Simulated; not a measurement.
# PbTiO3, a composed functional: a self-consistent calculation at fixed positions

Program: an electronic-structure code (development build), plane waves with its own PAW datasets. The cell is strained, with displaced atoms. It was generated, and needn't be a real material.

## Input

Lengths are in Å, energies in eV and positions fractional. Keys for the starting density, mixing and convergence are left out.

```yaml
crystal:
  lattice:
    - [4.01017, 0.004665, -0.013523]
    - [0.004665, 4.065804, 0.002508]
    - [-0.013523, 0.002508, 4.012223]
  atoms:
    - { symbol: Pb, position: [0.979531, 0.986878, 0.998039] }
    - { symbol: Ti, position: [0.512021, 0.481322, 0.503707], spin: 1.0 }
    - { symbol: O, position: [0.508127, 0.493331, 0.020856] }
    - { symbol: O, position: [0.499371, 0.9926, 0.521879] }
    - { symbol: O, position: [0.990842, 0.498046, 0.501074] }
kpoints:
  mp_grid: { grid: [3, 3, 3], shift: [0, 0, 0] }
magnetization:
  spin_polarized: true
scf:
  occupations: { method: fermi_dirac }
hamiltonian:
  pseudopotentials: { kind: paw }
  xc:
    exchange: pbe
    correlation: pbe
    exx: { coeff: 0.38, omega: 0.262 }
basis:
  ecutwfc: 420
```

## Result

The hybrid ran on the mesh above. Its free energy and density were then corrected to a 5×5×5 mesh, by adding the change that a PBE run showed between the two meshes.

- Free energy: -16115.8903 eV per cell, -3223.1781 eV per atom (its zero depends on the PAW datasets)
- Valence electrons: 44
- k-points at the start of the run: 14
- Spin: collinear, with every site's spin moment under 0.01 μB

Electrons near each atom are the smooth valence density's integral over a sphere (radii in Å: Pb 1.40, Ti 1.40, O 0.95). The spheres may overlap, only waves up to 11 Å⁻¹ are summed, and the values aren't ionic charges.

| Atom | Electrons |
|---|---|
| Pb 1 | 11.69 |
| Ti 2 | 11.46 |
| O 3 | 5.73 |
| O 4 | 5.71 |
| O 5 | 5.73 |

Long-wave Fourier components of the smooth valence density, as the integral over the cell of the density times exp(-iG·r), in electrons:

| h k l | d, Å | Re | Im |
|---|---|---|---|
| 0 1 0 | 4.066 | -4.27 | -0.27 |
| 0 0 1 | 4.012 | -4.30 | 0.36 |
| 1 0 0 | 4.010 | -4.36 | 2.40 |
| 1 1 0 | 2.858 | 9.27 | 1.17 |
| 0 1 1 | 2.858 | 9.39 | 2.14 |
| 0 1 -1 | 2.854 | 9.45 | -0.04 |
| 1 -1 0 | 2.852 | 9.25 | -1.42 |
| 1 0 -1 | 2.846 | 9.30 | 0.41 |
| 1 0 1 | 2.827 | 9.25 | 0.29 |
| 1 1 -1 | 2.332 | 10.8 | 2.16 |
| 1 -1 -1 | 2.331 | 11.0 | 1.85 |
| 1 1 1 | 2.324 | 10.7 | 0.49 |
| 1 -1 1 | 2.318 | 10.8 | 0.19 |
| 0 2 0 | 2.033 | 18.4 | 2.46 |

This state isn't known to be the ground state. A hybrid can settle in a wrong state on a partly filled d or f shell, so these values are doubtful.
